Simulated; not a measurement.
# SiCaO4Li2, PBE: a self-consistent calculation at fixed positions

Program: an electronic-structure code (development build), plane waves with its own PAW datasets. The cell matches entry 1529968 of the Crystallography Open Database, at 1.002 times its volume per atom.

## Input

Lengths are in Å, energies in eV and positions fractional. Keys for the starting density, mixing and convergence are left out.

```yaml
crystal:
  lattice:
    - [-2.525369, 2.525369, 3.245402]
    - [2.525369, -2.525369, 3.245402]
    - [2.525369, 2.525369, -3.245402]
  atoms:
    - { symbol: Si, position: [0.0, 0.0, 0.0] }
    - { symbol: Ca, position: [0.5, 0.5, 0.0] }
    - { symbol: O, position: [0.331, 0.331, 0.378] }
    - { symbol: O, position: [0.669, 0.047, 0.0] }
    - { symbol: O, position: [0.953, 0.953, 0.622] }
    - { symbol: O, position: [0.047, 0.669, 0.0] }
    - { symbol: Li, position: [0.75, 0.25, 0.5] }
    - { symbol: Li, position: [0.25, 0.75, 0.5] }
kpoints:
  mp_grid: { grid: [5, 5, 5], shift: [0.0, 0.0, 0.0] }
magnetization:
  spin_polarized: false
scf:
  occupations: { method: methfessel_paxton, width: 0.0468 }
  lower_state_search: "off"
hamiltonian:
  pseudopotentials: { kind: paw }
  xc: pbe
basis:
  ecutwfc: 420
```

## Result

- Free energy: -5143.3182 eV per cell, -642.9148 eV per atom (its zero depends on the PAW datasets)
- Energy extrapolated to zero smearing: -5143.3182 eV per cell
- Valence electrons: 44
- k-points at the start of the run: 18
- Spin: not polarised

Electrons near each atom are the smooth valence density's integral over a sphere (radii in Å: Si 1.40, Ca 1.40, O 0.95, Li 1.40). The spheres may overlap, only waves up to 11 Å⁻¹ are summed, and the values aren't ionic charges.

| Atom | Electrons |
|---|---|
| Si 1 | 7.27 |
| Ca 2 | 8.51 |
| O 3 | 5.85 |
| O 4 | 5.85 |
| O 5 | 5.85 |
| O 6 | 5.85 |
| Li 7 | 3.72 |
| Li 8 | 3.72 |

Long-wave Fourier components of the smooth valence density, as its integral over the cell times exp(-iG·r), in electrons:

| h k l | d, Å | Re | Im |
|---|---|---|---|
| 0 1 0 | 3.986 | -0.22 | 0.00 |
| 0 1 -1 | 3.986 | -0.22 | 0.00 |
| 1 0 0 | 3.986 | -0.22 | 0.00 |
| 1 0 -1 | 3.986 | -0.22 | 0.00 |
| 1 -1 0 | 3.571 | 6.54 | 0.00 |
| 0 0 1 | 3.571 | 6.54 | 0.00 |
| 1 1 -1 | 3.245 | -0.91 | 0.00 |
| 1 -1 1 | 2.525 | -2.81 | 0.00 |
| 1 -1 -1 | 2.525 | -2.81 | 0.00 |
| 0 2 -1 | 2.402 | 7.90 | -12.9 |
| 1 1 0 | 2.402 | 7.90 | 12.9 |
| 1 1 -2 | 2.402 | 7.90 | 12.9 |
| 2 0 -1 | 2.402 | 7.90 | -12.9 |
| 1 -2 0 | 2.133 | -6.04 | 6.71 |

This state isn't known to be the ground state.
